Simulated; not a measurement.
# BiRbF6, PBE: a self-consistent calculation at fixed positions

Program: an electronic-structure code (development build), plane waves with its own PAW datasets. The cell is strained, with displaced atoms. It was generated, and needn't be a real material.

## Input

Lengths are in Å, energies in eV and positions fractional. Keys for the starting density, mixing and convergence are left out.

```yaml
crystal:
  lattice:
    - [3.914159, 2.283275, 2.695123]
    - [-3.913323, 2.28066, 2.696111]
    - [-0.001846, -4.514035, 2.653363]
  atoms:
    - { symbol: Bi, position: [0.999962, 0.997114, 0.014229] }
    - { symbol: Rb, position: [0.490142, 0.502772, 0.500884] }
    - { symbol: F, position: [0.717875, 0.770431, 0.095461] }
    - { symbol: F, position: [0.098683, 0.6959, 0.786303] }
    - { symbol: F, position: [0.785391, 0.093784, 0.73262] }
    - { symbol: F, position: [0.296745, 0.20968, 0.885166] }
    - { symbol: F, position: [0.88646, 0.276476, 0.206279] }
    - { symbol: F, position: [0.209779, 0.899227, 0.282492] }
kpoints:
  mp_grid: { grid: [4, 4, 4], shift: [0.0, 0.5, 0.5] }
magnetization:
  spin_polarized: false
scf:
  occupations: { method: fermi_dirac }
  lower_state_search: "off"
hamiltonian:
  pseudopotentials: { kind: paw }
  xc: pbe
basis:
  ecutwfc: 420
```

## Result

- Free energy: -20513.9261 eV per cell, -2564.2408 eV per atom (its zero depends on the PAW datasets)
- Energy extrapolated to zero smearing: -20513.9261 eV per cell
- Valence electrons: 66
- k-points at the start of the run: 32
- Spin: not polarised

Electrons near each atom are the smooth valence density's integral over a sphere (radii in Å: Bi 1.40, Rb 1.40, F 0.96). The spheres may overlap, only waves up to 11 Å⁻¹ are summed, and the values aren't ionic charges.

| Atom | Electrons |
|---|---|
| Bi 1 | 13.93 |
| Rb 2 | 7.44 |
| F 3 | 6.75 |
| F 4 | 6.70 |
| F 5 | 6.75 |
| F 6 | 6.68 |
| F 7 | 6.77 |
| F 8 | 6.79 |

Long-wave Fourier components of the smooth valence density, as its integral over the cell times exp(-iG·r), in electrons:

| h k l | d, Å | Re | Im |
|---|---|---|---|
| 1 0 0 | 5.202 | 14.8 | 0.26 |
| 0 1 0 | 5.201 | 14.6 | 0.43 |
| 0 0 1 | 5.160 | 16.2 | -0.07 |
| 1 0 -1 | 3.922 | 11.7 | 2.80 |
| 0 1 -1 | 3.920 | 11.7 | 1.03 |
| 1 -1 0 | 3.914 | 11.9 | -0.53 |
| 1 1 0 | 3.480 | 15.5 | 1.16 |
| 0 1 1 | 3.451 | 15.9 | -1.06 |
| 1 0 1 | 3.450 | 16.0 | 0.61 |
| 1 1 -1 | 3.144 | 12.1 | 2.75 |
| 1 -1 -1 | 3.119 | 10.7 | 0.35 |
| 1 -1 1 | 3.117 | 9.20 | -1.27 |
| 1 1 1 | 2.681 | -20.9 | -2.45 |
| 2 0 0 | 2.601 | -5.35 | 1.19 |

This state isn't known to be the ground state.
